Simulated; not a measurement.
# Am2Br2O2, a composed functional: a self-consistent calculation at fixed positions

Program: an electronic-structure code (development build), plane waves with its own PAW datasets. The cell matches entry 1530991 of the Crystallography Open Database, at 1.045 times its volume per atom.

## Input

Lengths are in Å, energies in eV and positions fractional. Keys for the starting density, mixing and convergence are left out.

```yaml
crystal:
  lattice:
    - [4.040615, 0.0, 0.0]
    - [0.0, 4.040615, 0.0]
    - [0.0, 0.0, 7.756519]
  atoms:
    - { symbol: Am, position: [0.0, 0.5, 0.1789], spin: 6.0 }
    - { symbol: Am, position: [0.5, 0.0, 0.8211], spin: -6.0 }
    - { symbol: Br, position: [0.0, 0.5, 0.6183] }
    - { symbol: Br, position: [0.5, 0.0, 0.3817] }
    - { symbol: O, position: [0.0, 0.0, 0.0] }
    - { symbol: O, position: [0.5, 0.5, 0.0] }
kpoints:
  mp_grid: { grid: [5, 5, 3], shift: [0, 0, 0] }
magnetization:
  spin_polarized: true
scf:
  occupations: { method: fermi_dirac }
hamiltonian:
  pseudopotentials: { kind: paw }
  xc: { preset: r2scan0, exx: 0.196 }
basis:
  ecutwfc: 500
```

## Result

- Free energy: -37964.4336 eV per cell, -6327.4056 eV per atom (its zero depends on the PAW datasets)
- Energy extrapolated to zero smearing: -37964.4336 eV per cell
- Valence electrons: 60
- k-points at the start of the run: 12
- Spin: collinear
- Total spin moment of the cell: about 0.0 μB

Electrons near each atom are the smooth valence density's integral over a sphere (radii in Å: Am 1.40, Br 1.40, O 0.95). The spheres may overlap, only waves up to 11 Å⁻¹ are summed, and the values aren't ionic charges. The spin moments are the program's own, from other spheres that don't overlap.

| Atom | Electrons | Spin moment, μB |
|---|---|---|
| Am 1 | 14.13 | 5.59 |
| Am 2 | 14.13 | -5.59 |
| Br 3 | 6.16 | 0.01 |
| Br 4 | 6.16 | -0.01 |
| O 5 | 5.69 | 0.00 |
| O 6 | 5.69 | 0.00 |

Long-wave Fourier components of the smooth valence density, as the integral over the cell of the density times exp(-iG·r), in electrons:

| h k l | d, Å | Re | Im |
|---|---|---|---|
| 0 0 1 | 7.756 | 15.6 | 0.00 |
| 0 0 2 | 3.878 | -2.35 | 0.00 |
| 0 1 1 | 3.583 | 0.00 | 13.1 |
| 0 1 -1 | 3.583 | 0.00 | -13.1 |
| 1 0 1 | 3.583 | 0.00 | -13.1 |
| 1 0 -1 | 3.583 | 0.00 | 13.1 |
| 1 1 0 | 2.857 | -12.7 | 0.00 |
| 1 -1 0 | 2.857 | -12.7 | 0.00 |
| 0 1 2 | 2.798 | 0.00 | 17.4 |
| 0 1 -2 | 2.798 | 0.00 | -17.4 |
| 1 0 2 | 2.798 | 0.00 | -17.4 |
| 1 0 -2 | 2.798 | 0.00 | 17.4 |
| 1 1 1 | 2.681 | 5.31 | 0.00 |
| 1 1 -1 | 2.681 | 5.31 | 0.00 |

This state isn't known to be the ground state. An open f shell has many self-consistent states, and a run often ends in a higher one.
